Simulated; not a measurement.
# Be16C8, PBEsol: a self-consistent calculation at fixed positions

Program: an electronic-structure code (development build), plane waves with its own PAW datasets. The cell is strained, with displaced atoms. It was generated, and needn't be a real material.

## Input

Lengths are in Å, energies in eV and positions fractional. Keys for the starting density, mixing and convergence are left out.

```yaml
crystal:
  lattice:
    - [-0.069229, 4.522155, 4.473512]
    - [4.300545, 0.055034, 4.349248]
    - [4.453222, -0.040817, -4.501924]
  atoms:
    - { symbol: Be, position: [0.271799, 0.112055, 0.143351] }
    - { symbol: Be, position: [0.211976, 0.62814, 0.120386] }
    - { symbol: Be, position: [0.745156, 0.15189, 0.122979] }
    - { symbol: Be, position: [0.224621, 0.094518, 0.592408] }
    - { symbol: Be, position: [0.754799, 0.637687, 0.131894] }
    - { symbol: Be, position: [0.215873, 0.637205, 0.601176] }
    - { symbol: Be, position: [0.757716, 0.124156, 0.621242] }
    - { symbol: Be, position: [0.744492, 0.64942, 0.619468] }
    - { symbol: Be, position: [0.764384, 0.359947, 0.391607] }
    - { symbol: Be, position: [0.711521, 0.879018, 0.364819] }
    - { symbol: Be, position: [0.255477, 0.366499, 0.381601] }
    - { symbol: Be, position: [0.739433, 0.382815, 0.889437] }
    - { symbol: Be, position: [0.287386, 0.846836, 0.39938] }
    - { symbol: Be, position: [0.738846, 0.875268, 0.811181] }
    - { symbol: Be, position: [0.25213, 0.374521, 0.845522] }
    - { symbol: Be, position: [0.241444, 0.870494, 0.849019] }
    - { symbol: C, position: [0.019124, 0.990101, 0.997846] }
    - { symbol: C, position: [0.003638, 0.493333, 0.005777] }
    - { symbol: C, position: [0.493945, 0.008448, 0.991518] }
    - { symbol: C, position: [0.983322, 0.016762, 0.474975] }
    - { symbol: C, position: [0.48879, 0.520612, 0.01025] }
    - { symbol: C, position: [0.974275, 0.507588, 0.517252] }
    - { symbol: C, position: [0.50332, 0.967925, 0.491979] }
    - { symbol: C, position: [0.494752, 0.514651, 0.51504] }
kpoints:
  mp_grid: { grid: [4, 4, 4], shift: [0.0, 0.5, 0.0] }
magnetization:
  spin_polarized: false
scf:
  occupations: { method: fermi_dirac }
  lower_state_search: "off"
hamiltonian:
  pseudopotentials: { kind: paw }
  xc: pbesol
basis:
  ecutwfc: 420
```

## Result

- Free energy: -3419.8384 eV per cell, -142.4933 eV per atom (its zero depends on the PAW datasets)
- Energy extrapolated to zero smearing: -3419.8365 eV per cell
- Valence electrons: 64
- k-points at the start of the run: 32
- Spin: not polarised

Electrons near each atom are the smooth valence density's integral over a sphere (radii in Å: Be 1.31, C 1.06). The spheres may overlap, only waves up to 11 Å⁻¹ are summed, and the values aren't ionic charges.

| Atom | Electrons |
|---|---|
| Be 1 | 3.00 |
| Be 2 | 2.95 |
| Be 3 | 2.83 |
| Be 4 | 3.07 |
| Be 5 | 2.77 |
| Be 6 | 2.82 |
| Be 7 | 2.72 |
| Be 8 | 3.69 |
| Be 9 | 3.11 |
| Be 10 | 3.12 |
| Be 11 | 2.57 |
| Be 12 | 2.77 |
| Be 13 | 3.42 |
| Be 14 | 3.04 |
| Be 15 | 2.99 |
| Be 16 | 2.99 |
| C 17 | 3.94 |
| C 18 | 4.02 |
| C 19 | 3.94 |
| C 20 | 4.19 |
| C 21 | 4.01 |
| C 22 | 4.11 |
| C 23 | 4.36 |
| C 24 | 4.04 |

Long-wave Fourier components of the smooth valence density, as its integral over the cell times exp(-iG·r), in electrons:

| h k l | d, Å | Re | Im |
|---|---|---|---|
| 1 0 -1 | 5.200 | 0.20 | -1.49 |
| 0 0 1 | 5.138 | -1.09 | 0.10 |
| 1 1 0 | 5.090 | -0.18 | -1.80 |
| 0 1 0 | 5.008 | 0.21 | 1.66 |
| 1 0 0 | 4.473 | -0.11 | 0.10 |
| 1 1 -1 | 4.423 | 0.39 | 1.33 |
| 0 1 1 | 4.375 | -0.97 | -1.45 |
| 2 1 -1 | 3.180 | -0.46 | 1.00 |
| 1 0 -2 | 3.166 | -0.31 | -0.16 |
| 1 1 1 | 3.134 | -0.03 | 0.68 |
| 1 -1 -1 | 3.122 | -0.28 | -1.47 |
| 0 1 -1 | 3.112 | -0.02 | -0.21 |
| 1 2 0 | 3.058 | 0.28 | -1.02 |
| 2 0 -1 | 2.711 | 0.09 | -1.14 |

This state isn't known to be the ground state.
